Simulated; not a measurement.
# Bi4Fe4O12, PBE +U: a self-consistent calculation at fixed positions

Program: an electronic-structure code (development build), plane waves with its own PAW datasets. The cell matches entry 2102915 of the Crystallography Open Database, at 0.991 times its volume per atom.

## Input

Lengths are in Å, energies in eV and positions fractional. Keys for the starting density, mixing and convergence are left out.

```yaml
crystal:
  lattice:
    - [0.0, 3.2232745, 9.26698646]
    - [5.58285968, 0.0, 0.0]
    - [0.0, -3.2232745, 4.63349323]
  atoms:
    - { symbol: Bi, position: [0.0, 0.0, 0.0] }
    - { symbol: Bi, position: [0.5, 0.5, 0.0] }
    - { symbol: Bi, position: [0.0, 0.5, 0.5] }
    - { symbol: Bi, position: [0.5, 0.0, 0.5] }
    - { symbol: Fe, position: [0.22153, 0.0, 0.22153] }
    - { symbol: Fe, position: [0.72153, 0.5, 0.22153] }
    - { symbol: Fe, position: [0.22153, 0.5, 0.72153] }
    - { symbol: Fe, position: [0.72153, 0.0, 0.72153] }
    - { symbol: O, position: [0.46179, 0.9396, 0.93599] }
    - { symbol: O, position: [0.96179, 0.4396, 0.93599] }
    - { symbol: O, position: [0.16869, 0.7673, 0.52219] }
    - { symbol: O, position: [0.66869, 0.2673, 0.52219] }
    - { symbol: O, position: [0.22909, 0.2931, 0.40139] }
    - { symbol: O, position: [0.72909, 0.7931, 0.40139] }
    - { symbol: O, position: [0.22909, 0.2069, 0.90139] }
    - { symbol: O, position: [0.72909, 0.7069, 0.90139] }
    - { symbol: O, position: [0.46179, 0.5604, 0.43599] }
    - { symbol: O, position: [0.96179, 0.0604, 0.43599] }
    - { symbol: O, position: [0.16869, 0.7327, 0.02219] }
    - { symbol: O, position: [0.66869, 0.2327, 0.02219] }
kpoints:
  mp_grid: { grid: [3, 3, 4], shift: [0.0, 0.5, 0.0] }
magnetization:
  spin_polarized: true
scf:
  occupations: { method: gaussian, width: 0.0288 }
hamiltonian:
  pseudopotentials: { kind: paw }
  xc: pbe
  hubbard:
    projectors: all-electron-ortho-atomic
    sites: [{ species: Fe, l: d, u: 5.68, j: 0.94 }]
basis:
  ecutwfc: 420
```

## Result

- Free energy: -74304.1942 eV per cell, -3715.2097 eV per atom (its zero depends on the PAW datasets)
- Energy extrapolated to zero smearing: -74304.1942 eV per cell
- Valence electrons: 196
- k-points at the start of the run: 19 (the crystal's symmetry wasn't imposed)
- Spin: collinear
- Total spin moment of the cell: about 0.0 μB

Electrons near each atom are the smooth valence density's integral over a sphere (radii in Å: Bi 1.40, Fe 1.40, O 0.95). The spheres may overlap, only waves up to 11 Å⁻¹ are summed, and the values aren't ionic charges. The spin moments are the program's own, from other spheres that don't overlap.

| Atom | Electrons | Spin moment, μB |
|---|---|---|
| Bi 1 | 12.64 | 0.00 |
| Bi 2 | 12.64 | 0.00 |
| Bi 3 | 12.64 | 0.00 |
| Bi 4 | 12.64 | 0.00 |
| Fe 5 | 15.83 | 3.81 |
| Fe 6 | 15.83 | 3.81 |
| Fe 7 | 15.83 | -3.81 |
| Fe 8 | 15.83 | -3.81 |
| O 9 | 5.69 | 0.05 |
| O 10 | 5.69 | 0.05 |
| O 11 | 5.69 | 0.05 |
| O 12 | 5.69 | 0.05 |
| O 13 | 5.69 | 0.05 |
| O 14 | 5.69 | 0.05 |
| O 15 | 5.69 | -0.05 |
| O 16 | 5.69 | -0.05 |
| O 17 | 5.69 | -0.05 |
| O 18 | 5.69 | -0.05 |
| O 19 | 5.69 | -0.05 |
| O 20 | 5.69 | -0.05 |

Long-wave Fourier components of the smooth valence density, as its integral over the cell times exp(-iG·r), in electrons:

| h k l | d, Å | Re | Im |
|---|---|---|---|
| 2 0 0 | 3.969 | -20.2 | -31.1 |
| 1 1 1 | 3.969 | -20.2 | -31.1 |
| 1 -1 1 | 3.969 | -20.2 | -31.1 |
| 2 0 2 | 2.822 | 52.8 | 16.2 |
| 3 1 1 | 2.822 | 52.8 | 16.2 |
| 3 -1 1 | 2.822 | 52.8 | 16.2 |
| 1 1 -1 | 2.791 | 52.7 | 0.00 |
| 1 -1 -1 | 2.791 | 52.7 | 0.00 |
| 0 2 0 | 2.791 | 52.7 | 0.00 |
| 1 1 2 | 2.391 | 16.5 | -13.5 |
| 1 -1 2 | 2.391 | -16.5 | 13.5 |
| 3 1 0 | 2.391 | 16.5 | -13.5 |
| 3 -1 0 | 2.391 | -16.5 | 13.5 |
| 2 2 1 | 2.391 | -16.5 | 13.5 |

This state isn't known to be the ground state.
